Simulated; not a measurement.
# Ca2Mo2O8, PBEsol with spin-orbit coupling: a self-consistent calculation at fixed positions

Program: an electronic-structure code (development build), plane waves with its own PAW datasets. The cell is strained, with displaced atoms. It was generated, and needn't be a real material.

## Input

Lengths are in Å, energies in eV and positions fractional. Keys for the starting density, mixing and convergence are left out.

```yaml
crystal:
  lattice:
    - [-2.51708494, 5.51060046, 2.66285659]
    - [2.38205797, -5.49376319, 2.57611141]
    - [2.6721015, 5.56623372, -2.62476988]
  atoms:
    - { symbol: Ca, position: [0.60390055, 0.23460272, 0.85790126] }
    - { symbol: Ca, position: [0.37578682, 0.73688164, 0.13248741] }
    - { symbol: Mo, position: [0.12191592, 0.23998383, 0.35228025] }
    - { symbol: Mo, position: [0.88843498, 0.74692514, 0.62299684] }
    - { symbol: O, position: [0.17753656, 0.10690814, 0.85187816] }
    - { symbol: O, position: [0.73401221, 0.35426733, 0.54439202] }
    - { symbol: O, position: [0.8281025, 0.89802293, 0.13820877] }
    - { symbol: O, position: [0.25231861, 0.62623777, 0.44954855] }
    - { symbol: O, position: [0.02653069, 0.3194412, 0.72434358] }
    - { symbol: O, position: [0.39041491, 0.17677652, 0.22875014] }
    - { symbol: O, position: [0.95823651, 0.66732787, 0.28135278] }
    - { symbol: O, position: [0.58316786, 0.79729226, 0.7835025] }
kpoints:
  mp_grid: { grid: [4, 5, 4], shift: [0.5, 0.5, 0.5] }
magnetization:
  noncollinear: true
  spin_orbit: true
scf:
  occupations: { method: fermi_dirac, width: 0.0422 }
hamiltonian:
  pseudopotentials: { kind: paw_fr }
  xc: pbesol
basis:
  ecutwfc: 420
```

## Result

- Free energy: -17877.2142 eV per cell, -1489.7679 eV per atom (its zero depends on the PAW datasets)
- Energy extrapolated to zero smearing: -17877.2142 eV per cell
- Valence electrons: 96
- k-points at the start of the run: 40
- Spin: spinor wavefunctions, with every site's spin moment under 0.01 μB

Electrons near each atom are the smooth valence density's integral over a sphere (radii in Å: Ca 1.40, Mo 1.40, O 0.95). The spheres may overlap, only waves up to 11 Å⁻¹ are summed, and the values aren't ionic charges.

| Atom | Electrons |
|---|---|
| Ca 1 | 8.57 |
| Ca 2 | 8.61 |
| Mo 3 | 14.98 |
| Mo 4 | 14.67 |
| O 5 | 6.02 |
| O 6 | 5.88 |
| O 7 | 6.03 |
| O 8 | 5.97 |
| O 9 | 5.57 |
| O 10 | 5.68 |
| O 11 | 5.65 |
| O 12 | 5.59 |

Long-wave Fourier components of the smooth valence density, as its integral over the cell times exp(-iG·r), in electrons:

| h k l | d, Å | Re | Im |
|---|---|---|---|
| 1 -1 1 | 5.537 | 3.50 | 0.84 |
| 1 0 0 | 4.748 | 10.2 | -1.54 |
| 0 1 -1 | 4.721 | 10.6 | -0.23 |
| 0 0 1 | 4.645 | -7.57 | -0.69 |
| 1 -1 0 | 4.546 | 5.73 | -0.59 |
| 1 0 -1 | 3.701 | 0.07 | 0.52 |
| 0 1 0 | 3.572 | 0.89 | -0.41 |
| 0 1 -2 | 3.100 | -28.3 | 2.46 |
| 2 -1 0 | 3.055 | 26.2 | -1.65 |
| 1 0 1 | 3.037 | -25.7 | -2.05 |
| 2 -1 1 | 3.027 | -4.13 | 0.43 |
| 1 -1 2 | 3.021 | -9.25 | -0.53 |
| 1 -2 2 | 3.007 | -4.39 | -0.21 |
| 1 -2 1 | 2.968 | 28.8 | -1.23 |

This state isn't known to be the ground state.
